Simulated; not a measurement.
# S4Tl3Ta, r2SCAN +U: a self-consistent calculation at fixed positions

Program: an electronic-structure code (development build), plane waves with its own PAW datasets. The cell matches entry 2310548 of the Crystallography Open Database, at 1.038 times its volume per atom.

## Input

Lengths are in Å, energies in eV and positions fractional. Keys for the starting density, mixing and convergence are left out.

```yaml
crystal:
  lattice:
    - [-3.883416, 3.883416, 3.883416]
    - [3.883416, -3.883416, 3.883416]
    - [3.883416, 3.883416, -3.883416]
  atoms:
    - { symbol: S, position: [0.36, 0.36, 0.36] }
    - { symbol: S, position: [0.64, 0.0, 0.0] }
    - { symbol: S, position: [0.0, 0.0, 0.64] }
    - { symbol: S, position: [0.0, 0.64, 0.0] }
    - { symbol: Tl, position: [0.0, 0.5, 0.5] }
    - { symbol: Tl, position: [0.5, 0.0, 0.5] }
    - { symbol: Tl, position: [0.5, 0.5, 0.0] }
    - { symbol: Ta, position: [0.0, 0.0, 0.0] }
kpoints:
  mp_grid: { grid: [4, 4, 4], shift: [0.0, 0.0, 0.0] }
magnetization:
  spin_polarized: false
scf:
  occupations: { method: fermi_dirac }
  lower_state_search: "off"
hamiltonian:
  pseudopotentials: { kind: paw }
  xc: r2scan
  hubbard:
    projectors: all-electron-ortho-atomic
    sites: [{ species: Ta, l: d, u_eff: 1.61 }]
basis:
  ecutwfc: 500
```

## Result

- Free energy: -47947.3620 eV per cell, -5993.4202 eV per atom (its zero depends on the PAW datasets)
- Energy extrapolated to zero smearing: -47947.3620 eV per cell
- Valence electrons: 76
- k-points at the start of the run: 8
- Spin: not polarised

Electrons near each atom are the smooth valence density's integral over a sphere (radii in Å: S 1.32, Tl 1.40, Ta 1.40). The spheres may overlap, only waves up to 11 Å⁻¹ are summed, and the values aren't ionic charges.

| Atom | Electrons |
|---|---|
| S 1 | 5.27 |
| S 2 | 5.27 |
| S 3 | 5.27 |
| S 4 | 5.27 |
| Tl 5 | 11.14 |
| Tl 6 | 11.14 |
| Tl 7 | 11.14 |
| Ta 8 | 10.98 |

Eigenvalues of the Hubbard occupation matrices (for one spin):

- Ta 8 5d: 0.29 0.29 0.36 0.36 0.36

Long-wave Fourier components of the smooth valence density, as its integral over the cell times exp(-iG·r), in electrons:

| h k l | d, Å | Re | Im |
|---|---|---|---|
| 1 0 -1 | 5.492 | 3.18 | 0.00 |
| 1 -1 0 | 5.492 | 3.18 | 0.00 |
| 0 0 1 | 5.492 | 3.18 | 0.00 |
| 0 1 0 | 5.492 | 3.18 | 0.00 |
| 0 1 -1 | 5.492 | 3.18 | 0.00 |
| 1 0 0 | 5.492 | 3.18 | 0.00 |
| 1 -1 -1 | 3.883 | 24.7 | 0.00 |
| 1 1 -1 | 3.883 | 24.7 | 0.00 |
| 1 -1 1 | 3.883 | 24.7 | 0.00 |
| 2 -1 -1 | 3.171 | -1.91 | -7.38 |
| 1 0 -2 | 3.171 | -1.91 | 7.38 |
| 1 1 -2 | 3.171 | -1.91 | 7.38 |
| 1 -2 0 | 3.171 | -1.91 | 7.38 |
| 1 -2 1 | 3.171 | -1.91 | 7.38 |

This state isn't known to be the ground state.
